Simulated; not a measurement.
# NiLiCr4B4, PBE: a self-consistent calculation at fixed positions

Program: an electronic-structure code (development build), plane waves with its own PAW datasets. The cell is a stack of two films. It was generated, and needn't be a real material.

## Input

Lengths are in Å, energies in eV and positions fractional. Keys for the starting density, mixing and convergence are left out.

```yaml
crystal:
  lattice:
    - [3.471193, -0.047908, 0.129631]
    - [0.036603, -2.742772, -0.065834]
    - [0.365709, 0.243091, 10.326352]
  atoms:
    - { symbol: Ni, position: [0.098531, 0.452229, 0.045238] }
    - { symbol: Li, position: [0.633655, 0.874346, 0.14711] }
    - { symbol: Cr, position: [0.638633, 0.658429, 0.902425] }
    - { symbol: Cr, position: [0.601873, 0.695741, 0.481311] }
    - { symbol: Cr, position: [0.124954, 0.191535, 0.365541] }
    - { symbol: B, position: [0.129645, 0.14839, 0.843138] }
    - { symbol: B, position: [0.114013, 0.140637, 0.560305] }
    - { symbol: B, position: [0.696319, 0.177245, 0.77709] }
    - { symbol: B, position: [0.593173, 0.155032, 0.623136] }
    - { symbol: Cr, position: [0.076777, 0.645283, 0.722456] }
kpoints:
  mp_grid: { grid: [5, 7, 2], shift: [0.0, 0.0, 0.5] }
magnetization:
  spin_polarized: false
scf:
  occupations: { method: fermi_dirac, width: 0.1301 }
  lower_state_search: "off"
hamiltonian:
  pseudopotentials: { kind: paw }
  xc: pbe
basis:
  ecutwfc: 420
```

## Result

- Free energy: -20174.4669 eV per cell, -2017.4467 eV per atom (its zero depends on the PAW datasets)
- Energy extrapolated to zero smearing: -20174.2242 eV per cell
- Valence electrons: 89
- k-points at the start of the run: 35
- Spin: not polarised

Electrons near each atom are the smooth valence density's integral over a sphere (radii in Å: Ni 1.38, Li 1.40, Cr 1.40, B 1.15). The spheres may overlap, only waves up to 11 Å⁻¹ are summed, and the values aren't ionic charges.

| Atom | Electrons |
|---|---|
| Ni 1 | 17.72 |
| Li 2 | 3.16 |
| Cr 3 | 14.54 |
| Cr 4 | 14.22 |
| Cr 5 | 13.55 |
| B 6 | 3.67 |
| B 7 | 3.28 |
| B 8 | 4.17 |
| B 9 | 3.55 |
| Cr 10 | 15.08 |

Long-wave Fourier components of the smooth valence density, as its integral over the cell times exp(-iG·r), in electrons:

| h k l | d, Å | Re | Im |
|---|---|---|---|
| 0 0 1 | 10.296 | 2.33 | 10.3 |
| 0 0 2 | 5.148 | 14.7 | 9.98 |
| 1 0 0 | 3.463 | 12.4 | -4.59 |
| 0 0 3 | 3.432 | 6.51 | -18.6 |
| 1 0 1 | 3.358 | 0.82 | -2.75 |
| 1 0 -1 | 3.212 | 13.4 | 0.29 |
| 1 0 2 | 2.977 | -12.8 | -3.11 |
| 1 0 -2 | 2.780 | -2.01 | 10.9 |
| 0 1 0 | 2.740 | -18.5 | 7.98 |
| 0 1 -1 | 2.680 | -0.70 | 5.61 |
| 0 1 1 | 2.616 | -26.7 | -5.69 |
| 0 0 4 | 2.574 | 2.27 | -0.58 |
| 1 0 3 | 2.533 | 7.42 | -37.4 |
| 0 1 -2 | 2.469 | -10.4 | -2.93 |

This state isn't known to be the ground state.
